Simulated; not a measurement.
# Li4Sn2Cu2, PBE: a self-consistent calculation at fixed positions

Program: an electronic-structure code (development build), plane waves with its own PAW datasets. The cell is strained, with displaced atoms. It was generated, and needn't be a real material.

## Input

Lengths are in Å, energies in eV and positions fractional. Keys for the starting density, mixing and convergence are left out.

```yaml
crystal:
  lattice:
    - [-3.193266, -0.002687, 3.194083]
    - [3.197969, 0.001271, 3.198786]
    - [0.003959, 6.391101, -0.001416]
  atoms:
    - { symbol: Li, position: [0.983505, 0.970906, 0.506712] }
    - { symbol: Li, position: [0.491706, 0.496618, 0.994782] }
    - { symbol: Sn, position: [0.00776, 0.008602, 0.984827] }
    - { symbol: Sn, position: [0.497138, 0.519726, 0.500356] }
    - { symbol: Cu, position: [0.001097, 0.493234, 0.750222] }
    - { symbol: Cu, position: [0.517452, 0.006611, 0.23277] }
    - { symbol: Li, position: [0.987034, 0.49482, 0.25862] }
    - { symbol: Li, position: [0.505586, 0.997142, 0.747621] }
kpoints:
  mp_grid: { grid: [4, 4, 3], shift: [0.0, 0.0, 0.0] }
magnetization:
  spin_polarized: false
scf:
  occupations: { method: fermi_dirac }
  lower_state_search: "off"
hamiltonian:
  pseudopotentials: { kind: paw }
  xc: pbe
basis:
  ecutwfc: 420
```

## Result

- Free energy: -26120.1072 eV per cell, -3265.0134 eV per atom (its zero depends on the PAW datasets)
- Energy extrapolated to zero smearing: -26120.0798 eV per cell
- Valence electrons: 78
- k-points at the start of the run: 26
- Spin: not polarised

Electrons near each atom are the smooth valence density's integral over a sphere (radii in Å: Li 1.40, Sn 1.40, Cu 1.40). The spheres may overlap, only waves up to 11 Å⁻¹ are summed, and the values aren't ionic charges.

| Atom | Electrons |
|---|---|
| Li 1 | 2.71 |
| Li 2 | 2.73 |
| Sn 3 | 12.35 |
| Sn 4 | 12.30 |
| Cu 5 | 18.46 |
| Cu 6 | 18.38 |
| Li 7 | 2.78 |
| Li 8 | 2.88 |

Long-wave Fourier components of the smooth valence density, as the integral over the cell of the density times exp(-iG·r), in electrons:

| h k l | d, Å | Re | Im |
|---|---|---|---|
| 0 0 1 | 6.391 | 1.71 | 1.49 |
| 0 1 0 | 4.523 | 0.03 | -0.32 |
| 1 0 0 | 4.516 | 0.06 | 1.40 |
| 0 1 1 | 3.693 | 16.6 | -28.6 |
| 0 1 -1 | 3.691 | 16.7 | 24.2 |
| 1 0 -1 | 3.691 | 11.2 | -28.6 |
| 1 0 1 | 3.686 | 15.1 | 27.7 |
| 1 1 0 | 3.196 | -12.7 | 0.43 |
| 1 -1 0 | 3.196 | -12.8 | 2.94 |
| 0 0 2 | 3.196 | -12.6 | -1.47 |
| 1 -1 -1 | 2.860 | -1.46 | -1.55 |
| 1 1 -1 | 2.859 | -3.83 | -0.75 |
| 1 1 1 | 2.858 | 1.08 | 0.53 |
| 1 -1 1 | 2.857 | -1.31 | 0.04 |

This state isn't known to be the ground state.
